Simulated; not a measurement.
# Ge8Li8, a composed functional: a self-consistent calculation at fixed positions

Program: an electronic-structure code (development build), plane waves with its own PAW datasets. The cell is disordered. It was generated, and needn't be a real material.

## Input

Lengths are in Å, energies in eV and positions fractional. Keys for the starting density, mixing and convergence are left out.

```yaml
crystal:
  lattice:
    - [5.866303, -0.1228, -0.042587]
    - [-0.444599, 6.584574, 0.619187]
    - [-0.135564, 0.799796, 7.368512]
  atoms:
    - { symbol: Ge, position: [0.495144, 0.420898, 0.540512] }
    - { symbol: Ge, position: [0.171282, 0.658719, 0.324076] }
    - { symbol: Ge, position: [0.338988, 0.821523, 0.989934] }
    - { symbol: Ge, position: [0.229426, 0.027549, 0.39264] }
    - { symbol: Ge, position: [0.780011, 0.756201, 0.506502] }
    - { symbol: Ge, position: [0.782815, 0.987341, 0.031859] }
    - { symbol: Ge, position: [0.175287, 0.584567, 0.6806] }
    - { symbol: Ge, position: [0.001824, 0.900567, 0.763845] }
    - { symbol: Li, position: [0.284466, 0.209204, 0.837041] }
    - { symbol: Li, position: [0.851203, 0.276077, 0.732628] }
    - { symbol: Li, position: [0.885145, 0.306621, 0.366936] }
    - { symbol: Li, position: [0.136821, 0.441294, 0.061457] }
    - { symbol: Li, position: [0.633982, 0.617958, 0.212512] }
    - { symbol: Li, position: [0.671508, 0.578509, 0.860946] }
    - { symbol: Li, position: [0.531379, 0.982151, 0.665662] }
    - { symbol: Li, position: [0.522569, 0.238328, 0.147044] }
kpoints:
  mp_grid: { grid: [3, 3, 3], shift: [0.5, 0.5, 0.0] }
magnetization:
  spin_polarized: false
scf:
  occupations: { method: fermi_dirac }
  lower_state_search: "off"
hamiltonian:
  pseudopotentials: { kind: paw }
  xc: { exchange: { b88: 0.29, rpbe: 0.71 }, correlation: pbe }
basis:
  ecutwfc: 420
```

## Result

- Free energy: -36057.9013 eV per cell, -2253.6188 eV per atom (its zero depends on the PAW datasets)
- Energy extrapolated to zero smearing: -36057.7916 eV per cell
- Valence electrons: 136
- k-points at the start of the run: 14
- Spin: not polarised

Electrons near each atom are the smooth valence density's integral over a sphere (radii in Å: Ge 1.40, Li 1.40). The spheres may overlap, only waves up to 11 Å⁻¹ are summed, and the values aren't ionic charges.

| Atom | Electrons |
|---|---|
| Ge 1 | 12.92 |
| Ge 2 | 12.92 |
| Ge 3 | 12.90 |
| Ge 4 | 12.72 |
| Ge 5 | 12.83 |
| Ge 6 | 12.76 |
| Ge 7 | 12.97 |
| Ge 8 | 13.05 |
| Li 9 | 2.85 |
| Li 10 | 2.86 |
| Li 11 | 2.58 |
| Li 12 | 2.67 |
| Li 13 | 2.89 |
| Li 14 | 2.65 |
| Li 15 | 2.80 |
| Li 16 | 2.67 |

Long-wave Fourier components of the smooth valence density, as its integral over the cell times exp(-iG·r), in electrons:

| h k l | d, Å | Re | Im |
|---|---|---|---|
| 0 0 1 | 7.261 | -15.8 | 8.58 |
| 0 1 0 | 6.470 | 8.00 | 33.7 |
| 1 0 0 | 5.844 | 8.05 | -16.9 |
| 0 1 1 | 5.395 | 18.6 | -2.66 |
| 1 0 -1 | 4.576 | 2.78 | -0.46 |
| 1 -1 0 | 4.532 | 3.82 | -5.07 |
| 1 0 1 | 4.530 | -4.73 | 12.3 |
| 0 1 -1 | 4.412 | 24.0 | 2.07 |
| 1 1 0 | 4.165 | 17.1 | 21.5 |
| 1 -1 -1 | 4.128 | -16.0 | 12.2 |
| 1 1 1 | 3.818 | -6.66 | 0.57 |
| 0 0 2 | 3.631 | 13.4 | 3.12 |
| 1 -1 1 | 3.612 | -18.0 | 29.1 |
| 0 1 2 | 3.476 | 4.98 | 15.7 |

This state isn't known to be the ground state.
